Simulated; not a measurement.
# Rh4Y2, r2SCAN: a self-consistent calculation at fixed positions

Program: an electronic-structure code (development build), plane waves with its own PAW datasets. The cell is disordered. It was generated, and needn't be a real material.

## Input

Lengths are in Å, energies in eV and positions fractional. Keys for the starting density, mixing and convergence are left out.

```yaml
crystal:
  lattice:
    - [5.156449, -0.86345, -0.459119]
    - [-0.738412, 4.594892, 0.786896]
    - [-0.821565, 0.109818, 5.040841]
  atoms:
    - { symbol: Rh, position: [0.920701, 0.234061, 0.503977] }
    - { symbol: Rh, position: [0.12541, 0.537226, 0.909854] }
    - { symbol: Rh, position: [0.623205, 0.564769, 0.046868] }
    - { symbol: Rh, position: [0.712968, 0.107762, 0.992857] }
    - { symbol: "Y", position: [0.484504, 0.439871, 0.535982] }
    - { symbol: "Y", position: [0.135007, 0.86826, 0.304071] }
kpoints:
  mp_grid: { grid: [4, 4, 4], shift: [0.0, 0.0, 0.5] }
magnetization:
  spin_polarized: false
scf:
  occupations: { method: fermi_dirac }
  lower_state_search: "off"
hamiltonian:
  pseudopotentials: { kind: paw }
  xc: r2scan
basis:
  ecutwfc: 500
```

## Result

- Free energy: -33381.1061 eV per cell, -5563.5177 eV per atom (its zero depends on the PAW datasets)
- Energy extrapolated to zero smearing: -33381.0050 eV per cell
- Valence electrons: 90
- k-points at the start of the run: 32
- Spin: not polarised

Electrons near each atom are the smooth valence density's integral over a sphere (radii in Å: Rh 1.40, Y 1.40). The spheres may overlap, only waves up to 11 Å⁻¹ are summed, and the values aren't ionic charges.

| Atom | Electrons |
|---|---|
| Rh 1 | 16.35 |
| Rh 2 | 16.34 |
| Rh 3 | 16.63 |
| Rh 4 | 16.50 |
| Y 5 | 9.13 |
| Y 6 | 9.05 |

Long-wave Fourier components of the smooth valence density, as its integral over the cell times exp(-iG·r), in electrons:

| h k l | d, Å | Re | Im |
|---|---|---|---|
| 0 0 1 | 4.900 | 15.2 | -1.21 |
| 1 0 0 | 4.864 | 6.47 | 13.7 |
| 0 1 0 | 4.413 | -15.7 | -10.8 |
| 1 -1 0 | 3.880 | -8.17 | 13.2 |
| 1 0 -1 | 3.844 | -12.5 | 7.55 |
| 1 -1 -1 | 3.562 | 2.40 | 8.62 |
| 0 1 1 | 3.537 | -2.75 | 4.38 |
| 1 0 1 | 3.159 | -7.15 | 10.1 |
| 0 1 -1 | 3.071 | -12.0 | 17.8 |
| 1 1 0 | 2.877 | 18.3 | 2.29 |
| 1 -1 1 | 2.698 | -14.5 | -5.42 |
| 1 1 -1 | 2.506 | 0.34 | 18.5 |
| 2 -1 -1 | 2.483 | 7.45 | -0.36 |
| 1 1 1 | 2.457 | -13.7 | 5.88 |

This state isn't known to be the ground state.
